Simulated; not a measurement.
# Zr2Sn4, revPBE: a self-consistent calculation at fixed positions

Program: an electronic-structure code (development build), plane waves with its own PAW datasets. The cell is a known structure type with other elements put in, at an estimated volume. It was generated, and needn't be a real material.

## Input

Lengths are in Å, energies in eV and positions fractional. Keys for the starting density, mixing and convergence are left out.

```yaml
crystal:
  lattice:
    - [4.198175, 0.0, 0.0]
    - [2.099088, -7.757728, 0.0]
    - [0.0, 0.0, -4.121233]
  atoms:
    - { symbol: Zr, position: [0.104, 0.792, 0.75] }
    - { symbol: Zr, position: [0.896, 0.208, 0.25] }
    - { symbol: Sn, position: [0.435, 0.13, 0.75] }
    - { symbol: Sn, position: [0.565, 0.87, 0.25] }
    - { symbol: Sn, position: [0.75, 0.5, 0.75] }
    - { symbol: Sn, position: [0.25, 0.5, 0.25] }
kpoints:
  mp_grid: { grid: [5, 3, 5], shift: [0.5, 0.0, 0.5] }
magnetization:
  spin_polarized: false
scf:
  occupations: { method: fermi_dirac }
  lower_state_search: "off"
hamiltonian:
  pseudopotentials: { kind: paw }
  xc: revpbe
basis:
  ecutwfc: 420
```

## Result

- Free energy: -32500.6806 eV per cell, -5416.7801 eV per atom (its zero depends on the PAW datasets)
- Energy extrapolated to zero smearing: -32500.6475 eV per cell
- Valence electrons: 80
- k-points at the start of the run: 24
- Spin: not polarised

Electrons near each atom are the smooth valence density's integral over a sphere (radii in Å: Zr 1.40, Sn 1.40). The spheres may overlap, only waves up to 11 Å⁻¹ are summed, and the values aren't ionic charges.

| Atom | Electrons |
|---|---|
| Zr 1 | 10.04 |
| Zr 2 | 10.04 |
| Sn 3 | 12.41 |
| Sn 4 | 12.41 |
| Sn 5 | 12.40 |
| Sn 6 | 12.40 |

Long-wave Fourier components of the smooth valence density, as the integral over the cell of the density times exp(-iG·r), in electrons:

| h k l | d, Å | Re | Im |
|---|---|---|---|
| 0 1 0 | 7.758 | -2.50 | 0.00 |
| 1 0 0 | 4.052 | -6.01 | 0.00 |
| 1 1 0 | 4.052 | -6.01 | 0.00 |
| 0 2 0 | 3.879 | 5.26 | 0.00 |
| 0 1 1 | 3.639 | -0.11 | 0.00 |
| 0 1 -1 | 3.639 | 0.11 | 0.00 |
| 1 -1 0 | 3.260 | -10.9 | 0.00 |
| 1 2 0 | 3.260 | -10.9 | 0.00 |
| 1 0 1 | 2.889 | -2.69 | 0.00 |
| 1 0 -1 | 2.889 | 2.69 | 0.00 |
| 1 1 1 | 2.889 | 2.69 | 0.00 |
| 1 1 -1 | 2.889 | -2.69 | 0.00 |
| 0 2 1 | 2.825 | 10.1 | 0.00 |
| 0 2 -1 | 2.825 | -10.1 | 0.00 |

This state isn't known to be the ground state.
